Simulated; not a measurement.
# La2Ni18Mg4, r2SCAN: a self-consistent calculation at fixed positions

Program: an electronic-structure code (development build), plane waves with its own PAW datasets. The cell is a slab in vacuum. It was generated, and needn't be a real material.

## Input

Lengths are in Å, energies in eV and positions fractional. Keys for the starting density, mixing and convergence are left out.

```yaml
crystal:
  lattice:
    - [8.481646, 0.0, 0.0]
    - [0.142886, 4.8819, 0.0]
    - [0.0, 0.0, 23.99496351]
  atoms:
    - { symbol: La, position: [0.912199, 0.248274, 0.40948426] }
    - { symbol: La, position: [0.744532, 0.755405, 0.58894392] }
    - { symbol: Ni, position: [0.411932, 0.76805, 0.40824895] }
    - { symbol: Ni, position: [0.238254, 0.251958, 0.58427059] }
    - { symbol: Ni, position: [0.855703, 0.761892, 0.4710141] }
    - { symbol: Ni, position: [0.685518, 0.246556, 0.6455961] }
    - { symbol: Ni, position: [0.971776, 0.756754, 0.35424101] }
    - { symbol: Ni, position: [0.802823, 0.25754, 0.5290552] }
    - { symbol: Ni, position: [0.227387, 0.008229, 0.35501406] }
    - { symbol: Ni, position: [0.049668, 0.495611, 0.53249607] }
    - { symbol: Ni, position: [0.14675, 0.736261, 0.44374578] }
    - { symbol: Ni, position: [0.976088, 0.254843, 0.61231197] }
    - { symbol: Ni, position: [0.232344, 0.49497, 0.35601074] }
    - { symbol: Ni, position: [0.061477, 0.000155, 0.52609231] }
    - { symbol: Ni, position: [0.594941, 0.499902, 0.46909647] }
    - { symbol: Ni, position: [0.436114, 0.997976, 0.64004612] }
    - { symbol: Ni, position: [0.595378, 0.001497, 0.46858206] }
    - { symbol: Ni, position: [0.433448, 0.502406, 0.645759] }
    - { symbol: Ni, position: [0.68479, 0.754703, 0.38463655] }
    - { symbol: Ni, position: [0.525325, 0.265401, 0.55749311] }
    - { symbol: Mg, position: [0.295463, 0.240958, 0.46415308] }
    - { symbol: Mg, position: [0.133324, 0.756709, 0.63937167] }
    - { symbol: Mg, position: [0.533211, 0.243207, 0.36410636] }
    - { symbol: Mg, position: [0.360078, 0.754151, 0.53844043] }
kpoints:
  mp_grid: { grid: [2, 4, 1], shift: [0.0, 0.5, 0.0] }
magnetization:
  spin_polarized: false
scf:
  occupations: { method: fermi_dirac }
  lower_state_search: "off"
hamiltonian:
  pseudopotentials: { kind: paw }
  xc: r2scan
efield:
  axis: 3
  dipole_correction: true
basis:
  ecutwfc: 500
```

## Result

- Free energy: -125443.5801 eV per cell, -5226.8158 eV per atom (its zero depends on the PAW datasets)
- Energy extrapolated to zero smearing: -125443.0661 eV per cell
- Valence electrons: 386
- k-points at the start of the run: 4
- Spin: not polarised

Electrons near each atom are the smooth valence density's integral over a sphere (radii in Å: La 1.40, Ni 1.38, Mg 1.40). The spheres may overlap, only waves up to 11 Å⁻¹ are summed, and the values aren't ionic charges.

| Atom | Electrons |
|---|---|
| La 1 | 8.26 |
| La 2 | 8.27 |
| Ni 3 | 17.76 |
| Ni 4 | 17.76 |
| Ni 5 | 17.73 |
| Ni 6 | 17.50 |
| Ni 7 | 17.47 |
| Ni 8 | 17.76 |
| Ni 9 | 17.55 |
| Ni 10 | 17.84 |
| Ni 11 | 17.70 |
| Ni 12 | 17.66 |
| Ni 13 | 17.53 |
| Ni 14 | 17.81 |
| Ni 15 | 17.75 |
| Ni 16 | 17.58 |
| Ni 17 | 17.77 |
| Ni 18 | 17.51 |
| Ni 19 | 17.62 |
| Ni 20 | 17.74 |
| Mg 21 | 8.93 |
| Mg 22 | 8.76 |
| Mg 23 | 8.82 |
| Mg 24 | 8.91 |

Long-wave Fourier components of the smooth valence density, as its integral over the cell times exp(-iG·r), in electrons:

| h k l | d, Å | Re | Im |
|---|---|---|---|
| 0 0 1 | 23.995 | -313 | -1.28 |
| 0 0 2 | 11.998 | 143 | 1.11 |
| 1 0 0 | 8.478 | -10.7 | -17.3 |
| 0 0 3 | 7.998 | 15.8 | 0.74 |
| 1 0 1 | 7.994 | -5.48 | -8.34 |
| 1 0 -1 | 7.994 | 14.4 | 22.6 |
| 1 0 2 | 6.924 | 17.5 | 26.2 |
| 1 0 -2 | 6.924 | 1.55 | 4.80 |
| 0 0 4 | 5.999 | -79.0 | -3.08 |
| 1 0 3 | 5.818 | -14.7 | -18.0 |
| 1 0 -3 | 5.818 | -27.8 | -48.4 |
| 1 0 4 | 4.897 | 0.79 | -8.15 |
| 1 0 -4 | 4.897 | 45.2 | 76.3 |
| 0 1 0 | 4.882 | 1.91 | -1.62 |

This state isn't known to be the ground state.
